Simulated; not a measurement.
# N2F6H6Pb2, r2SCAN: a self-consistent calculation at fixed positions

Program: an electronic-structure code (development build), plane waves with its own PAW datasets. The cell is a known structure type with other elements put in, then strained and with its atoms displaced. It was generated, and needn't be a real material.

## Input

Lengths are in Å, energies in eV and positions fractional. Keys for the starting density, mixing and convergence are left out.

```yaml
crystal:
  lattice:
    - [-5.660986, -0.029894, 0.022523]
    - [-0.029894, -5.71115, -0.023534]
    - [-0.005455, 2.876892, 5.178738]
  atoms:
    - { symbol: "N", position: [0.772611, 0.324994, 0.172964] }
    - { symbol: "N", position: [0.223345, 0.841702, 0.189225] }
    - { symbol: F, position: [0.709239, 0.965462, 0.425084] }
    - { symbol: F, position: [0.269745, 0.457686, 0.401432] }
    - { symbol: F, position: [0.50549, 0.408972, 0.79466] }
    - { symbol: F, position: [0.495047, 0.905977, 0.81698] }
    - { symbol: H, position: [0.712749, 0.552915, 0.278858] }
    - { symbol: H, position: [0.284421, 0.706307, 0.265238] }
    - { symbol: H, position: [0.286554, 0.055034, 0.291591] }
    - { symbol: H, position: [0.723615, 0.227944, 0.270747] }
    - { symbol: Pb, position: [0.758074, 0.148721, 0.798276] }
    - { symbol: Pb, position: [0.278467, 0.639801, 0.808571] }
    - { symbol: H, position: [0.948559, 0.370692, 0.241748] }
    - { symbol: H, position: [0.043078, 0.883266, 0.242655] }
    - { symbol: F, position: [0.004319, 0.389906, 0.778757] }
    - { symbol: F, position: [0.003457, 0.894278, 0.76736] }
kpoints:
  mp_grid: { grid: [3, 4, 4], shift: [0.5, 0.5, 0.5] }
magnetization:
  spin_polarized: false
scf:
  occupations: { method: fermi_dirac }
  lower_state_search: "off"
hamiltonian:
  pseudopotentials: { kind: paw }
  xc: r2scan
basis:
  ecutwfc: 500
```

## Result

- Free energy: -29560.6073 eV per cell, -1847.5380 eV per atom (its zero depends on the PAW datasets)
- Energy extrapolated to zero smearing: -29560.5819 eV per cell
- Valence electrons: 86
- k-points at the start of the run: 24
- Spin: not polarised

Electrons near each atom are the smooth valence density's integral over a sphere (radii in Å: N 1.02, F 0.96, H 0.66, Pb 1.40). The spheres may overlap, only waves up to 11 Å⁻¹ are summed, and the values aren't ionic charges.

| Atom | Electrons |
|---|---|
| N 1 | 5.50 |
| N 2 | 5.43 |
| F 3 | 6.78 |
| F 4 | 6.74 |
| F 5 | 6.95 |
| F 6 | 6.86 |
| H 7 | 0.69 |
| H 8 | 0.77 |
| H 9 | 0.76 |
| H 10 | 0.94 |
| Pb 11 | 12.93 |
| Pb 12 | 13.05 |
| H 13 | 0.87 |
| H 14 | 0.88 |
| F 15 | 6.84 |
| F 16 | 6.83 |

Long-wave Fourier components of the smooth valence density, as its integral over the cell times exp(-iG·r), in electrons:

| h k l | d, Å | Re | Im |
|---|---|---|---|
| 1 0 0 | 5.661 | -1.63 | -0.34 |
| 0 0 1 | 5.167 | 5.52 | 26.2 |
| 0 1 -1 | 5.016 | -0.98 | 0.39 |
| 0 1 0 | 4.981 | 0.00 | -0.97 |
| 1 0 1 | 3.831 | -1.18 | -1.52 |
| 1 0 -1 | 3.801 | 0.82 | 0.57 |
| 1 1 -1 | 3.764 | 17.6 | -18.4 |
| 1 1 0 | 3.764 | 20.2 | 15.2 |
| 1 -1 1 | 3.744 | -20.0 | -12.5 |
| 1 -1 0 | 3.715 | -18.4 | 18.9 |
| 0 1 -2 | 2.960 | 2.23 | 1.93 |
| 0 1 1 | 2.939 | -0.51 | 0.21 |
| 0 2 -1 | 2.855 | -10.5 | -2.52 |
| 2 0 0 | 2.830 | -9.56 | 1.19 |

This state isn't known to be the ground state.
